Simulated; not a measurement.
# KAg2PS4, a composed functional: a self-consistent calculation at fixed positions

Program: an electronic-structure code (development build), plane waves with its own PAW datasets. The cell is strained, with displaced atoms. It was generated, and needn't be a real material.

## Input

Lengths are in Å, energies in eV and positions fractional. Keys for the starting density, mixing and convergence are left out.

```yaml
crystal:
  lattice:
    - [-3.335064, 3.33232, 4.300241]
    - [3.208253, -3.236906, 4.119423]
    - [3.30294, 3.204782, -4.222605]
  atoms:
    - { symbol: K, position: [0.495767, 0.507818, 0.009973] }
    - { symbol: Ag, position: [0.749462, 0.241673, 0.50056] }
    - { symbol: Ag, position: [0.234807, 0.745287, 0.48259] }
    - { symbol: P, position: [0.984873, 0.001342, 0.008219] }
    - { symbol: S, position: [0.329999, 0.342794, 0.37978] }
    - { symbol: S, position: [0.649019, 0.018329, 0.993921] }
    - { symbol: S, position: [0.976134, 0.968456, 0.640546] }
    - { symbol: S, position: [0.024914, 0.671877, 0.990914] }
kpoints:
  mp_grid: { grid: [4, 4, 4], shift: [0.0, 0.5, 0.0] }
magnetization:
  spin_polarized: false
scf:
  occupations: { method: fermi_dirac }
  lower_state_search: "off"
hamiltonian:
  pseudopotentials: { kind: paw }
  xc:
    exchange: { pbe: { weight: 1.0, kappa: 0.68, mu: 0.2154 } }
    correlation: lda
basis:
  ecutwfc: 420
```

## Result

- Free energy: -21272.3195 eV per cell, -2659.0399 eV per atom (its zero depends on the PAW datasets)
- Energy extrapolated to zero smearing: -21272.3194 eV per cell
- Valence electrons: 76
- k-points at the start of the run: 32
- Spin: not polarised

Electrons near each atom are the smooth valence density's integral over a sphere (radii in Å: K 1.40, Ag 1.40, P 1.39, S 1.32). The spheres may overlap, only waves up to 11 Å⁻¹ are summed, and the values aren't ionic charges.

| Atom | Electrons |
|---|---|
| K 1 | 7.85 |
| Ag 2 | 18.07 |
| Ag 3 | 18.12 |
| P 4 | 5.20 |
| S 5 | 5.44 |
| S 6 | 5.47 |
| S 7 | 5.44 |
| S 8 | 5.58 |

Long-wave Fourier components of the smooth valence density, as the integral over the cell of the density times exp(-iG·r), in electrons:

| h k l | d, Å | Re | Im |
|---|---|---|---|
| 1 0 -1 | 5.227 | 0.53 | 0.14 |
| 1 0 0 | 5.220 | 1.93 | -0.16 |
| 0 1 -1 | 5.105 | -1.05 | 0.54 |
| 0 1 0 | 5.074 | 0.98 | 0.91 |
| 1 -1 0 | 4.633 | -18.6 | 0.41 |
| 0 0 1 | 4.590 | -18.9 | -1.46 |
| 1 1 -1 | 4.207 | -26.5 | -0.75 |
| 1 -1 1 | 3.268 | 26.3 | 1.58 |
| 1 -1 -1 | 3.254 | 25.7 | -0.56 |
| 2 0 -1 | 3.176 | 33.4 | -7.19 |
| 1 1 -2 | 3.110 | 31.8 | 9.70 |
| 1 1 0 | 3.093 | 31.6 | 11.0 |
| 0 2 -1 | 3.057 | 31.5 | -7.53 |
| 2 -1 0 | 2.798 | -6.59 | -6.30 |

This state isn't known to be the ground state.
